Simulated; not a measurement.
# OsO2, a composed functional: a self-consistent calculation at fixed positions

Program: an electronic-structure code (development build), plane waves with its own PAW datasets. The system is an isolated atom, molecule or cluster in a periodic box.

## Input

Lengths are in Å, energies in eV and positions fractional. Keys for the starting density, mixing and convergence are left out.

```yaml
crystal:
  lattice:
    - [8.360474, 0.0, 0.0]
    - [0.0, 8.353695, 0.0]
    - [0.0, 0.0, 11.338186]
  atoms:
    - { symbol: Os, position: [0.507357483, 0.498610899, 0.496293948], spin: 2 }
    - { symbol: O, position: [0.516287875, 0.515895294, 0.643323648] }
    - { symbol: O, position: [0.483712125, 0.484104706, 0.356676352] }
kpoints:
  mp_grid: { grid: [1, 1, 1], shift: [0, 0, 0] }
magnetization:
  spin_polarized: true
scf:
  occupations: { method: methfessel_paxton, width: 0.1313 }
hamiltonian:
  pseudopotentials: { kind: paw }
  xc: { preset: r2scan0, exx: 0.066 }
basis:
  ecutwfc: 500
```

## Result

- Free energy: -12525.9763 eV per cell, -4175.3254 eV per atom (its zero depends on the PAW datasets)
- Valence electrons: 28
- k-points at the start of the run: 1
- Spin: collinear
- Total spin moment of the cell: about 2.0 μB

Electrons near each atom are the smooth valence density's integral over a sphere (radii in Å: Os 1.40, O 0.95). The spheres may overlap, only waves up to 11 Å⁻¹ are summed, and the values aren't ionic charges. The spin moments are the program's own, from other spheres that don't overlap.

| Atom | Electrons | Spin moment, μB |
|---|---|---|
| Os 1 | 16.21 | 0.47 |
| O 2 | 5.78 | -0.07 |
| O 3 | 5.92 | -0.02 |

Long-wave Fourier components of the smooth valence density, as its integral over the cell times exp(-iG·r), in electrons:

| h k l | d, Å | Re | Im |
|---|---|---|---|
| 0 0 1 | 11.338 | -22.3 | -0.29 |
| 1 0 0 | 8.361 | -26.2 | 0.66 |
| 0 1 0 | 8.354 | -26.2 | -0.12 |
| 1 0 1 | 6.729 | 19.9 | -0.36 |
| 1 0 -1 | 6.729 | 21.8 | -0.92 |
| 0 1 1 | 6.725 | 19.9 | 0.40 |
| 0 1 -1 | 6.725 | 21.8 | -0.16 |
| 1 1 0 | 5.909 | 24.4 | -0.50 |
| 1 -1 0 | 5.909 | 24.6 | -0.72 |
| 0 0 2 | 5.669 | 10.3 | 0.56 |
| 1 1 1 | 5.240 | -17.7 | 0.22 |
| 1 1 -1 | 5.240 | -21.2 | 0.75 |
| 1 -1 1 | 5.240 | -19.5 | 0.43 |
| 1 -1 -1 | 5.240 | -19.6 | 0.97 |

This state isn't known to be the ground state.
